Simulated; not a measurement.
# Br6Bi2Ag2, r2SCAN: a self-consistent calculation at fixed positions

Program: an electronic-structure code (development build), plane waves with its own PAW datasets. The cell is a known structure type with other elements put in, at an estimated volume. It was generated, and needn't be a real material.

## Input

Lengths are in Å, energies in eV and positions fractional. Keys for the starting density, mixing and convergence are left out.

```yaml
crystal:
  lattice:
    - [6.969703, 0.0, 0.0]
    - [-3.484851, 6.03594, 0.0]
    - [0.0, -4.023956, 6.638169]
  atoms:
    - { symbol: Br, position: [0.5375, 0.479, 0.7815] }
    - { symbol: Br, position: [0.3025, 0.84, 0.7815] }
    - { symbol: Br, position: [0.9415, 0.244, 0.7815] }
    - { symbol: Br, position: [0.4625, 0.521, 0.2185] }
    - { symbol: Br, position: [0.6975, 0.16, 0.2185] }
    - { symbol: Br, position: [0.0585, 0.756, 0.2185] }
    - { symbol: Bi, position: [0.3404, 0.6808, 0.0212] }
    - { symbol: Bi, position: [0.6596, 0.3192, 0.9788] }
    - { symbol: Ag, position: [0.1312, 0.2624, 0.3936] }
    - { symbol: Ag, position: [0.8688, 0.7376, 0.6064] }
kpoints:
  mp_grid: { grid: [3, 4, 3], shift: [0.0, 0.5, 0.0] }
magnetization:
  spin_polarized: false
scf:
  occupations: { method: cold, width: 0.0176 }
  lower_state_search: "off"
hamiltonian:
  pseudopotentials: { kind: paw }
  xc: r2scan
basis:
  ecutwfc: 500
```

## Result

- Free energy: -56785.0694 eV per cell, -5678.5069 eV per atom (its zero depends on the PAW datasets)
- Energy extrapolated to zero smearing: -56785.0695 eV per cell
- Valence electrons: 110
- k-points at the start of the run: 18
- Spin: not polarised

Electrons near each atom are the smooth valence density's integral over a sphere (radii in Å: Br 1.40, Bi 1.40, Ag 1.40). The spheres may overlap, only waves up to 11 Å⁻¹ are summed, and the values aren't ionic charges.

| Atom | Electrons |
|---|---|
| Br 1 | 6.25 |
| Br 2 | 6.25 |
| Br 3 | 6.25 |
| Br 4 | 6.25 |
| Br 5 | 6.25 |
| Br 6 | 6.25 |
| Bi 7 | 13.01 |
| Bi 8 | 13.01 |
| Ag 9 | 17.86 |
| Ag 10 | 17.86 |

Long-wave Fourier components of the smooth valence density, as its integral over the cell times exp(-iG·r), in electrons:

| h k l | d, Å | Re | Im |
|---|---|---|---|
| 0 0 1 | 6.638 | 4.87 | 0.00 |
| 1 0 0 | 5.776 | 5.83 | 0.00 |
| 0 1 -1 | 5.776 | 5.81 | 0.00 |
| 1 -1 0 | 5.776 | 5.83 | 0.00 |
| 1 0 -1 | 5.162 | -16.6 | 0.00 |
| 0 1 0 | 5.162 | -16.6 | 0.00 |
| 1 -1 1 | 5.162 | -16.6 | 0.00 |
| 1 -1 -1 | 3.841 | -39.2 | 0.00 |
| 0 1 -2 | 3.841 | -39.2 | 0.00 |
| 1 0 1 | 3.841 | -39.3 | 0.00 |
| 2 -1 0 | 3.485 | 36.0 | 0.00 |
| 1 1 -1 | 3.485 | 36.0 | 0.00 |
| 1 -2 1 | 3.485 | 36.0 | 0.00 |
| 1 0 -2 | 3.324 | -18.9 | 0.00 |

This state isn't known to be the ground state.
